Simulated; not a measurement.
# Ag6S8P2, PBE: a self-consistent calculation at fixed positions

Program: an electronic-structure code (development build), plane waves with its own PAW datasets. The cell is strained, with displaced atoms. It was generated, and needn't be a real material.

## Input

Lengths are in Å, energies in eV and positions fractional. Keys for the starting density, mixing and convergence are left out.

```yaml
crystal:
  lattice:
    - [7.562498, 0.089383, -0.085055]
    - [0.080191, 6.764665, 0.023137]
    - [-0.072353, 0.021938, 6.405772]
  atoms:
    - { symbol: Ag, position: [0.500317, 0.642504, 0.372246] }
    - { symbol: Ag, position: [0.997153, 0.353857, 0.872805] }
    - { symbol: Ag, position: [0.759539, 0.198238, 0.420545] }
    - { symbol: Ag, position: [0.727043, 0.797122, 0.928255] }
    - { symbol: Ag, position: [0.226838, 0.196786, 0.424154] }
    - { symbol: Ag, position: [0.279984, 0.797987, 0.9133] }
    - { symbol: S, position: [0.791653, 0.844339, 0.305426] }
    - { symbol: S, position: [0.726078, 0.140992, 0.807973] }
    - { symbol: S, position: [0.220085, 0.842347, 0.311048] }
    - { symbol: S, position: [0.281616, 0.152174, 0.799305] }
    - { symbol: S, position: [0.007322, 0.678452, 0.722514] }
    - { symbol: S, position: [0.500458, 0.303748, 0.216144] }
    - { symbol: S, position: [0.997594, 0.419505, 0.288912] }
    - { symbol: S, position: [0.495407, 0.572318, 0.777747] }
    - { symbol: P, position: [0.991711, 0.696678, 0.403053] }
    - { symbol: P, position: [0.505101, 0.299461, 0.89187] }
kpoints:
  mp_grid: { grid: [3, 3, 3], shift: [0.0, 0.0, 0.5] }
magnetization:
  spin_polarized: false
scf:
  occupations: { method: fermi_dirac }
hamiltonian:
  pseudopotentials: { kind: paw }
  xc: pbe
basis:
  ecutwfc: 420
```

## Result

- Free energy: -54273.2044 eV per cell, -3392.0753 eV per atom (its zero depends on the PAW datasets)
- Energy extrapolated to zero smearing: -54273.2043 eV per cell
- Valence electrons: 172
- k-points at the start of the run: 14
- Spin: not polarised

Electrons near each atom are the smooth valence density's integral over a sphere (radii in Å: Ag 1.40, S 1.32, P 1.39). The spheres may overlap, only waves up to 11 Å⁻¹ are summed, and the values aren't ionic charges.

| Atom | Electrons |
|---|---|
| Ag 1 | 18.02 |
| Ag 2 | 18.06 |
| Ag 3 | 18.13 |
| Ag 4 | 18.10 |
| Ag 5 | 18.14 |
| Ag 6 | 18.12 |
| S 7 | 5.73 |
| S 8 | 5.55 |
| S 9 | 5.49 |
| S 10 | 5.55 |
| S 11 | 5.58 |
| S 12 | 5.55 |
| S 13 | 5.60 |
| S 14 | 5.64 |
| P 15 | 5.84 |
| P 16 | 5.63 |

Long-wave Fourier components of the smooth valence density, as the integral over the cell of the density times exp(-iG·r), in electrons:

| h k l | d, Å | Re | Im |
|---|---|---|---|
| 1 0 0 | 7.559 | -1.70 | 0.60 |
| 0 1 0 | 6.763 | -3.66 | -0.02 |
| 0 0 1 | 6.404 | -0.75 | 0.63 |
| 1 1 0 | 5.101 | -0.07 | -20.5 |
| 1 -1 0 | 4.982 | -0.90 | 20.4 |
| 1 0 -1 | 4.942 | 2.94 | -10.5 |
| 1 0 1 | 4.833 | 6.80 | 13.2 |
| 0 1 1 | 4.667 | -5.91 | 25.1 |
| 0 1 -1 | 4.633 | 5.28 | 25.6 |
| 1 1 -1 | 4.009 | -14.0 | 9.16 |
| 1 -1 -1 | 3.971 | -10.6 | 14.4 |
| 1 1 1 | 3.971 | -11.2 | -11.5 |
| 1 -1 1 | 3.894 | -12.7 | -10.1 |
| 2 0 0 | 3.780 | -20.8 | 0.13 |

This state isn't known to be the ground state.
